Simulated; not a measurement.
# Yb2P2, r2SCAN: a self-consistent calculation at fixed positions

Program: an electronic-structure code (development build), plane waves with its own PAW datasets. The cell is disordered. It was generated, and needn't be a real material.

## Input

Lengths are in Å, energies in eV and positions fractional. Keys for the starting density, mixing and convergence are left out.

```yaml
crystal:
  lattice:
    - [3.816337, -0.00845, -0.340434]
    - [0.538741, 4.247235, -0.173723]
    - [0.657935, -0.792377, 5.25915]
  atoms:
    - { symbol: Yb, position: [0.161701, 0.30952, 0.215404] }
    - { symbol: Yb, position: [0.750312, 0.789925, 0.897302] }
    - { symbol: P, position: [0.643477, 0.26852, 0.568487] }
    - { symbol: P, position: [0.609709, 0.760938, 0.397898] }
kpoints:
  mp_grid: { grid: [5, 4, 4], shift: [0.0, 0.5, 0.5] }
magnetization:
  spin_polarized: false
scf:
  occupations: { method: fermi_dirac, width: 0.0481 }
  lower_state_search: standard
hamiltonian:
  pseudopotentials: { kind: paw }
  xc: r2scan
basis:
  ecutwfc: 500
```

## Result

- Free energy: -29131.7985 eV per cell, -7282.9496 eV per atom (its zero depends on the PAW datasets)
- Energy extrapolated to zero smearing: -29131.7847 eV per cell
- Valence electrons: 58
- k-points at the start of the run: 40
- Spin: not polarised

Electrons near each atom are the smooth valence density's integral over a sphere (radii in Å: Yb 1.40, P 1.39). The spheres may overlap, only waves up to 11 Å⁻¹ are summed, and the values aren't ionic charges.

| Atom | Electrons |
|---|---|
| Yb 1 | 22.23 |
| Yb 2 | 22.21 |
| P 3 | 4.77 |
| P 4 | 4.81 |

Long-wave Fourier components of the smooth valence density, as its integral over the cell times exp(-iG·r), in electrons:

| h k l | d, Å | Re | Im |
|---|---|---|---|
| 0 0 1 | 5.271 | 14.8 | -8.47 |
| 0 1 0 | 4.183 | -2.43 | 0.78 |
| 1 0 0 | 3.794 | 6.08 | 6.57 |
| 0 1 -1 | 3.602 | 26.7 | 1.76 |
| 1 0 1 | 3.168 | -20.0 | -0.28 |
| 0 1 1 | 3.026 | -20.6 | 18.0 |
| 1 1 0 | 3.020 | -31.9 | 0.73 |
| 1 0 -1 | 2.998 | 27.3 | 16.1 |
| 1 1 -1 | 2.717 | -9.54 | -4.32 |
| 1 -1 0 | 2.639 | 23.6 | 15.9 |
| 0 0 2 | 2.636 | -8.53 | 8.36 |
| 1 1 1 | 2.533 | -20.2 | 8.92 |
| 1 -1 1 | 2.518 | 23.5 | 4.69 |
| 0 1 -2 | 2.433 | 26.2 | 9.79 |

This state isn't known to be the ground state.
